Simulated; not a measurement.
# ONd2, PBE +U: a self-consistent calculation at fixed positions

Program: an electronic-structure code (development build), plane waves with its own PAW datasets. The cell is a known structure type with other elements put in, at an estimated volume. It was generated, and needn't be a real material.

## Input

Lengths are in Å, energies in eV and positions fractional. Keys for the starting density, mixing and convergence are left out.

```yaml
crystal:
  lattice:
    - [0.0, 3.04149836, 3.04149836]
    - [3.04149836, 0.0, 3.04149836]
    - [3.04149836, 3.04149836, 0.0]
  atoms:
    - { symbol: O, position: [0.0, 0.0, 0.0], spin: 0.0 }
    - { symbol: Nd, position: [0.25, 0.25, 0.25], spin: 3.0 }
    - { symbol: Nd, position: [0.75, 0.75, 0.75], spin: 3.0 }
kpoints:
  mp_grid: { grid: [5, 5, 5], shift: [0.0, 0.0, 0.0] }
magnetization:
  spin_polarized: true
scf:
  occupations: { method: fermi_dirac }
hamiltonian:
  pseudopotentials: { kind: paw }
  xc: pbe
  hubbard:
    projectors: atomic
    sites: [{ species: Nd, l: f, u: 5.28, j: 0.8 }]
basis:
  ecutwfc: 420
```

## Result

- Free energy: -15230.7016 eV per cell, -5076.9005 eV per atom (its zero depends on the PAW datasets)
- Energy extrapolated to zero smearing: -15230.6680 eV per cell
- Valence electrons: 34
- k-points at the start of the run: 63 (the crystal's symmetry wasn't imposed)
- Spin: collinear
- Total spin moment of the cell: about 6.8 μB

Electrons near each atom are the smooth valence density's integral over a sphere (radii in Å: O 0.95, Nd 1.40). The spheres may overlap, only waves up to 11 Å⁻¹ are summed, and the values aren't ionic charges. The spin moments are the program's own, from other spheres that don't overlap.

| Atom | Electrons | Spin moment, μB |
|---|---|---|
| O 1 | 5.60 | 0.00 |
| Nd 2 | 11.81 | 3.09 |
| Nd 3 | 11.81 | 3.09 |

Long-wave Fourier components of the smooth valence density, as its integral over the cell times exp(-iG·r), in electrons:

| h k l | d, Å | Re | Im |
|---|---|---|---|
| 0 0 1 | 3.512 | 4.76 | 0.00 |
| 0 1 0 | 3.512 | 4.76 | 0.00 |
| 1 0 0 | 3.512 | 4.76 | 0.00 |
| 1 1 1 | 3.512 | 4.76 | 0.00 |
| 0 1 1 | 3.042 | -8.72 | 0.00 |
| 1 0 1 | 3.042 | -8.72 | 0.00 |
| 1 1 0 | 3.042 | -8.72 | 0.00 |
| 0 1 -1 | 2.151 | 10.7 | 0.00 |
| 1 0 -1 | 2.151 | 10.7 | 0.00 |
| 1 1 2 | 2.151 | 10.7 | 0.00 |
| 1 2 1 | 2.151 | 10.7 | 0.00 |
| 1 -1 0 | 2.151 | 10.7 | 0.00 |
| 2 1 1 | 2.151 | 10.7 | 0.00 |
| 0 1 2 | 1.834 | 2.57 | 0.00 |

This state isn't known to be the ground state. An open f shell has many self-consistent states, and a run often ends in a higher one.
